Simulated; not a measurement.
# Y4F4S4, PBE: a self-consistent calculation at fixed positions

Program: an electronic-structure code (development build), plane waves with its own PAW datasets. The cell is a slab in vacuum. It was generated, and needn't be a real material.

## Input

Lengths are in Å, energies in eV and positions fractional. Keys for the starting density, mixing and convergence are left out.

```yaml
crystal:
  lattice:
    - [4.096293, 0.0, 0.0]
    - [2.08797, 17.223077, 0.0]
    - [0.0, 0.0, 16.422064]
  atoms:
    - { symbol: "Y", position: [0.279704, 0.031533, 0.146864] }
    - { symbol: "Y", position: [0.057731, 0.50661, 0.03089] }
    - { symbol: F, position: [0.508226, 0.785083, 0.186384] }
    - { symbol: F, position: [0.14091, 0.270446, 0.082633] }
    - { symbol: "Y", position: [0.985847, 0.780854, 0.127951] }
    - { symbol: "Y", position: [0.744292, 0.281537, 0.161591] }
    - { symbol: F, position: [0.663877, 0.256215, 0.020951] }
    - { symbol: F, position: [0.482467, 0.764198, 0.059983] }
    - { symbol: S, position: [0.913088, 0.916095, 0.088578] }
    - { symbol: S, position: [0.65829, 0.451252, 0.131401] }
    - { symbol: S, position: [0.008833, 0.615136, 0.144301] }
    - { symbol: S, position: [0.772641, 0.124807, 0.190157] }
kpoints:
  mp_grid: { grid: [5, 1, 1], shift: [0.5, 0.5, 0.0] }
magnetization:
  spin_polarized: false
scf:
  occupations: { method: fermi_dirac }
  lower_state_search: "off"
hamiltonian:
  pseudopotentials: { kind: paw }
  xc: pbe
basis:
  ecutwfc: 420
```

## Result

- Free energy: -22247.4688 eV per cell, -1853.9557 eV per atom (its zero depends on the PAW datasets)
- Energy extrapolated to zero smearing: -22247.4105 eV per cell
- Valence electrons: 96
- k-points at the start of the run: 3
- Spin: not polarised

Electrons near each atom are the smooth valence density's integral over a sphere (radii in Å: Y 1.40, F 0.96, S 1.32). The spheres may overlap, only waves up to 11 Å⁻¹ are summed, and the values aren't ionic charges.

| Atom | Electrons |
|---|---|
| Y 1 | 8.66 |
| Y 2 | 8.80 |
| F 3 | 6.72 |
| F 4 | 6.64 |
| Y 5 | 8.85 |
| Y 6 | 8.80 |
| F 7 | 6.60 |
| F 8 | 6.70 |
| S 9 | 5.34 |
| S 10 | 5.22 |
| S 11 | 5.15 |
| S 12 | 5.37 |

Long-wave Fourier components of the smooth valence density, as its integral over the cell times exp(-iG·r), in electrons:

| h k l | d, Å | Re | Im |
|---|---|---|---|
| 0 1 0 | 17.223 | -0.01 | -0.73 |
| 0 0 1 | 16.422 | 66.8 | -57.9 |
| 0 1 1 | 11.885 | -2.68 | -6.43 |
| 0 1 -1 | 11.885 | -5.51 | 4.67 |
| 0 2 0 | 8.611 | -18.2 | 6.13 |
| 0 0 2 | 8.211 | 8.95 | -67.9 |
| 0 2 1 | 7.627 | -10.3 | 18.4 |
| 0 2 -1 | 7.627 | -14.1 | -5.04 |
| 0 1 2 | 7.412 | -7.81 | -5.65 |
| 0 1 -2 | 7.412 | -13.7 | 1.24 |
| 0 2 2 | 5.943 | 5.05 | 18.9 |
| 0 2 -2 | 5.943 | -6.49 | -7.34 |
| 0 3 0 | 5.741 | -7.83 | -0.83 |
| 0 0 3 | 5.474 | -25.3 | -34.7 |

This state isn't known to be the ground state.
